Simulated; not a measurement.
# La2Rh4, PBE: a self-consistent calculation at fixed positions

Program: an electronic-structure code (development build), plane waves with its own PAW datasets. The cell is a known structure type with other elements put in, then strained and with its atoms displaced. It was generated, and needn't be a real material.

## Input

Lengths are in Å, energies in eV and positions fractional. Keys for the starting density, mixing and convergence are left out.

```yaml
crystal:
  lattice:
    - [-0.072211, 3.783125, 3.81342]
    - [3.838322, -0.0798, 3.821009]
    - [3.777136, 3.729529, -0.018614]
  atoms:
    - { symbol: La, position: [0.031951, 0.007181, 0.965744] }
    - { symbol: La, position: [0.321387, 0.240093, 0.202563] }
    - { symbol: Rh, position: [0.638089, 0.600911, 0.62767] }
    - { symbol: Rh, position: [0.114985, 0.693485, 0.605836] }
    - { symbol: Rh, position: [0.60001, 0.645149, 0.126501] }
    - { symbol: Rh, position: [0.642633, 0.124428, 0.594087] }
kpoints:
  mp_grid: { grid: [4, 4, 4], shift: [0.5, 0.0, 0.5] }
magnetization:
  spin_polarized: false
scf:
  occupations: { method: fermi_dirac }
  lower_state_search: "off"
hamiltonian:
  pseudopotentials: { kind: paw }
  xc: pbe
basis:
  ecutwfc: 420
```

## Result

- Free energy: -38115.2715 eV per cell, -6352.5453 eV per atom (its zero depends on the PAW datasets)
- Energy extrapolated to zero smearing: -38115.2123 eV per cell
- Valence electrons: 90
- k-points at the start of the run: 32
- Spin: not polarised

Electrons near each atom are the smooth valence density's integral over a sphere (radii in Å: La 1.40, Rh 1.40). The spheres may overlap, only waves up to 11 Å⁻¹ are summed, and the values aren't ionic charges.

| Atom | Electrons |
|---|---|
| La 1 | 8.41 |
| La 2 | 8.44 |
| Rh 3 | 16.38 |
| Rh 4 | 16.40 |
| Rh 5 | 16.39 |
| Rh 6 | 16.41 |

Long-wave Fourier components of the smooth valence density, as the integral over the cell of the density times exp(-iG·r), in electrons:

| h k l | d, Å | Re | Im |
|---|---|---|---|
| 0 1 0 | 4.470 | -7.31 | 15.1 |
| 1 0 0 | 4.458 | -14.6 | 12.7 |
| 0 0 1 | 4.376 | -13.5 | 11.1 |
| 1 1 1 | 4.347 | -13.5 | -10.7 |
| 0 1 1 | 3.842 | -2.67 | -0.70 |
| 1 1 0 | 3.826 | 7.46 | -0.12 |
| 1 0 1 | 3.794 | -4.32 | 0.69 |
| 1 -1 0 | 2.748 | 6.78 | -5.32 |
| 1 0 -1 | 2.715 | 5.04 | -8.23 |
| 1 2 1 | 2.707 | 4.52 | -10.4 |
| 0 1 -1 | 2.704 | 4.92 | -2.07 |
| 2 1 1 | 2.685 | 5.80 | 1.17 |
| 1 1 2 | 2.654 | 5.60 | 2.24 |
| 1 -1 -1 | 2.336 | 11.5 | 15.0 |

This state isn't known to be the ground state.
